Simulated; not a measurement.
# KO2, a composed functional: a self-consistent calculation at fixed positions

Program: an electronic-structure code (development build), plane waves with its own PAW datasets. The cell is a known structure type with other elements put in, at an estimated volume. It was generated, and needn't be a real material.

## Input

Lengths are in Å, energies in eV and positions fractional. Keys for the starting density, mixing and convergence are left out.

```yaml
crystal:
  lattice:
    - [0.0, 2.850647, 2.850647]
    - [2.850647, 0.0, 2.850647]
    - [2.850647, 2.850647, 0.0]
  atoms:
    - { symbol: K, position: [0.0, 0.0, 0.0] }
    - { symbol: O, position: [0.25, 0.25, 0.25] }
    - { symbol: O, position: [0.75, 0.75, 0.75] }
kpoints:
  mp_grid: { grid: [6, 6, 6], shift: [0.0, 0.0, 0.0] }
magnetization:
  spin_polarized: false
scf:
  occupations: { method: fermi_dirac, width: 0.0975 }
  lower_state_search: "off"
hamiltonian:
  pseudopotentials: { kind: paw }
  xc: { exchange: r2scan, correlation: pbesol }
basis:
  ecutwfc: 500
```

## Result

- Free energy: -2677.0960 eV per cell, -892.3653 eV per atom (its zero depends on the PAW datasets)
- Energy extrapolated to zero smearing: -2676.9890 eV per cell
- Valence electrons: 21
- k-points at the start of the run: 16
- Spin: not polarised

Electrons near each atom are the smooth valence density's integral over a sphere (radii in Å: K 1.40, O 0.95). The spheres may overlap, only waves up to 11 Å⁻¹ are summed, and the values aren't ionic charges.

| Atom | Electrons |
|---|---|
| K 1 | 8.06 |
| O 2 | 5.25 |
| O 3 | 5.25 |

Long-wave Fourier components of the smooth valence density, as its integral over the cell times exp(-iG·r), in electrons:

| h k l | d, Å | Re | Im |
|---|---|---|---|
| 0 0 1 | 3.292 | 5.51 | 0.00 |
| 0 1 0 | 3.292 | 5.51 | 0.00 |
| 1 0 0 | 3.292 | 5.51 | 0.00 |
| 1 1 1 | 3.292 | 5.51 | 0.00 |
| 0 1 1 | 2.851 | -3.51 | 0.00 |
| 1 0 1 | 2.851 | -3.51 | 0.00 |
| 1 1 0 | 2.851 | -3.51 | 0.00 |
| 0 1 -1 | 2.016 | 8.83 | 0.00 |
| 1 0 -1 | 2.016 | 8.83 | 0.00 |
| 1 1 2 | 2.016 | 8.83 | 0.00 |
| 1 2 1 | 2.016 | 8.83 | 0.00 |
| 1 -1 0 | 2.016 | 8.83 | 0.00 |
| 2 1 1 | 2.016 | 8.83 | 0.00 |
| 0 1 2 | 1.719 | 2.10 | 0.00 |

This state isn't known to be the ground state.
